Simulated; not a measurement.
# Si3O6, RPBE: a self-consistent calculation at fixed positions

Program: an electronic-structure code (development build), plane waves with its own PAW datasets. The cell matches entry 1536389 of the Crystallography Open Database, at 1.030 times its volume per atom.

## Input

Lengths are in Å, energies in eV and positions fractional. Keys for the starting density, mixing and convergence are left out.

```yaml
crystal:
  lattice:
    - [4.96444755, 0.0, 0.0]
    - [-2.48272871, 4.30021538, 0.0]
    - [0.0, 0.0, 5.4602864]
  atoms:
    - { symbol: Si, position: [0.4702, 0.0, 0.3333] }
    - { symbol: Si, position: [0.0, 0.47, 0.6667] }
    - { symbol: O, position: [0.8533, 0.5861, 0.8813] }
    - { symbol: O, position: [0.2674, 0.4137, 0.7859] }
    - { symbol: O, position: [0.7338, 0.1465, 0.549] }
    - { symbol: O, position: [0.414, 0.2679, 0.2159] }
    - { symbol: O, position: [0.1477, 0.7326, 0.4532] }
    - { symbol: Si, position: [0.5306, 0.5305, 0.9999] }
    - { symbol: O, position: [0.5862, 0.8539, 0.118] }
kpoints:
  mp_grid: { grid: [4, 4, 4], shift: [0.0, 0.0, 0.5] }
magnetization:
  spin_polarized: false
scf:
  occupations: { method: fermi_dirac, width: 0.0157 }
  lower_state_search: "off"
hamiltonian:
  pseudopotentials: { kind: paw }
  xc: rpbe
basis:
  ecutwfc: 420
```

## Result

- Free energy: -5341.9856 eV per cell, -593.5540 eV per atom (its zero depends on the PAW datasets)
- Energy extrapolated to zero smearing: -5341.9856 eV per cell
- Valence electrons: 48
- k-points at the start of the run: 32
- Spin: not polarised

Electrons near each atom are the smooth valence density's integral over a sphere (radii in Å: Si 1.40, O 0.95). The spheres may overlap, only waves up to 11 Å⁻¹ are summed, and the values aren't ionic charges.

| Atom | Electrons |
|---|---|
| Si 1 | 7.14 |
| Si 2 | 7.20 |
| O 3 | 5.99 |
| O 4 | 5.99 |
| O 5 | 5.99 |
| O 6 | 5.98 |
| O 7 | 5.99 |
| Si 8 | 7.17 |
| O 9 | 5.99 |

Long-wave Fourier components of the smooth valence density, as its integral over the cell times exp(-iG·r), in electrons:

| h k l | d, Å | Re | Im |
|---|---|---|---|
| 0 0 1 | 5.460 | -0.01 | 0.08 |
| 0 1 0 | 4.300 | -5.56 | -0.01 |
| 1 -1 0 | 4.300 | -5.54 | 0.07 |
| 1 0 0 | 4.299 | -5.55 | 0.00 |
| 0 1 1 | 3.378 | -4.00 | -6.83 |
| 0 1 -1 | 3.378 | -6.78 | 11.8 |
| 1 -1 1 | 3.378 | 7.94 | -0.04 |
| 1 -1 -1 | 3.378 | 13.7 | 0.05 |
| 1 0 1 | 3.378 | -6.85 | 11.9 |
| 1 0 -1 | 3.378 | -3.95 | -6.87 |
| 0 0 2 | 2.730 | 0.03 | 0.00 |
| 1 -2 0 | 2.483 | -5.25 | 9.45 |
| 1 1 0 | 2.482 | -5.18 | 9.34 |
| 2 -1 0 | 2.482 | -5.25 | -9.30 |

This state isn't known to be the ground state.
